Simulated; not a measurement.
# Cr2, r2SCAN: a self-consistent calculation at fixed positions

Program: an electronic-structure code (development build), plane waves with its own PAW datasets. The cell is a known structure type with other elements put in, at an estimated volume. It was generated, and needn't be a real material.

## Input

Lengths are in Å, energies in eV and positions fractional. Keys for the starting density, mixing and convergence are left out.

```yaml
crystal:
  lattice:
    - [2.53647, 0.0, 0.0]
    - [-1.268235, 2.196649, 0.0]
    - [0.0, 0.0, 4.717644]
  atoms:
    - { symbol: Cr, position: [0.33333, 0.66667, 0.25] }
    - { symbol: Cr, position: [0.66666, 0.33333, 0.75] }
kpoints:
  mp_grid: { grid: [8, 8, 4], shift: [0.0, 0.0, 0.0] }
magnetization:
  spin_polarized: false
scf:
  occupations: { method: fermi_dirac }
  lower_state_search: "off"
hamiltonian:
  pseudopotentials: { kind: paw }
  xc: r2scan
basis:
  ecutwfc: 500
```

## Result

- Free energy: -6763.7646 eV per cell, -3381.8823 eV per atom (its zero depends on the PAW datasets)
- Energy extrapolated to zero smearing: -6763.7161 eV per cell
- Valence electrons: 28
- k-points at the start of the run: 30
- Spin: not polarised

Electrons near each atom are the smooth valence density's integral over a sphere (radii in Å: Cr 1.40). The spheres may overlap, only waves up to 11 Å⁻¹ are summed, and the values aren't ionic charges.

| Atom | Electrons |
|---|---|
| Cr 1 | 13.63 |
| Cr 2 | 13.63 |

Long-wave Fourier components of the smooth valence density, as its integral over the cell times exp(-iG·r), in electrons:

| h k l | d, Å | Re | Im |
|---|---|---|---|
| 0 0 2 | 2.359 | -15.5 | 0.00 |
| 0 1 0 | 2.197 | -7.18 | 0.00 |
| 1 0 0 | 2.197 | -7.18 | 0.00 |
| 1 -1 0 | 2.197 | -7.18 | 0.00 |
| 0 1 1 | 1.991 | 11.2 | 0.00 |
| 0 1 -1 | 1.991 | -11.2 | 0.00 |
| 1 0 1 | 1.991 | -11.2 | 0.00 |
| 1 0 -1 | 1.991 | 11.2 | 0.00 |
| 1 -1 1 | 1.991 | 11.2 | 0.00 |
| 1 -1 -1 | 1.991 | -11.2 | 0.00 |
| 0 1 2 | 1.607 | 4.97 | 0.00 |
| 0 1 -2 | 1.607 | 4.97 | 0.00 |
| 1 0 2 | 1.607 | 4.97 | 0.00 |
| 1 0 -2 | 1.607 | 4.97 | 0.00 |

This state isn't known to be the ground state.
